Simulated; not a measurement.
# Mn2VGa, BLYP: a self-consistent calculation at fixed positions

Program: an electronic-structure code (development build), plane waves with its own PAW datasets. The cell is strained, with displaced atoms. It was generated, and needn't be a real material.

## Input

Lengths are in Å, energies in eV and positions fractional. Keys for the starting density, mixing and convergence are left out.

```yaml
crystal:
  lattice:
    - [0.015369, 2.99949, 3.062799]
    - [3.186293, -0.061567, 3.139735]
    - [3.058331, 2.948464, 0.066395]
  atoms:
    - { symbol: Mn, position: [0.239146, 0.219452, 0.264693] }
    - { symbol: Mn, position: [0.745696, 0.729114, 0.696463] }
    - { symbol: V, position: [0.523524, 0.522461, 0.458589] }
    - { symbol: Ga, position: [0.039207, 0.044564, 0.957798] }
kpoints:
  mp_grid: { grid: [5, 5, 5], shift: [0.0, 0.5, 0.5] }
magnetization:
  spin_polarized: false
scf:
  occupations: { method: fermi_dirac }
  lower_state_search: "off"
hamiltonian:
  pseudopotentials: { kind: paw }
  xc: blyp
basis:
  ecutwfc: 420
```

## Result

- Free energy: -14523.3744 eV per cell, -3630.8436 eV per atom (its zero depends on the PAW datasets)
- Energy extrapolated to zero smearing: -14523.2756 eV per cell
- Valence electrons: 56
- k-points at the start of the run: 63
- Spin: not polarised

Electrons near each atom are the smooth valence density's integral over a sphere (radii in Å: Mn 1.40, V 1.40, Ga 1.40). The spheres may overlap, only waves up to 11 Å⁻¹ are summed, and the values aren't ionic charges.

| Atom | Electrons |
|---|---|
| Mn 1 | 14.62 |
| Mn 2 | 14.67 |
| V 3 | 12.24 |
| Ga 4 | 12.38 |

Long-wave Fourier components of the smooth valence density, as the integral over the cell of the density times exp(-iG·r), in electrons:

| h k l | d, Å | Re | Im |
|---|---|---|---|
| 0 1 0 | 3.636 | 0.98 | -1.31 |
| 1 1 1 | 3.540 | 3.82 | -1.04 |
| 1 0 0 | 3.519 | 0.89 | -1.01 |
| 0 0 1 | 3.442 | -4.22 | -0.39 |
| 0 1 1 | 3.111 | -2.37 | -5.03 |
| 1 1 0 | 3.066 | -4.60 | -11.6 |
| 1 0 1 | 3.003 | -2.80 | -2.38 |
| 1 2 1 | 2.236 | 27.3 | 2.85 |
| 1 -1 0 | 2.201 | 30.1 | -1.66 |
| 0 1 -1 | 2.148 | 27.5 | -5.57 |
| 2 1 1 | 2.143 | 27.1 | 1.23 |
| 1 0 -1 | 2.135 | 27.4 | -7.14 |
| 1 1 2 | 2.122 | 26.3 | 7.86 |
| 0 2 1 | 1.912 | 3.01 | -0.89 |

This state isn't known to be the ground state. Spin polarisation was switched off, and a magnetic state may lie much lower.
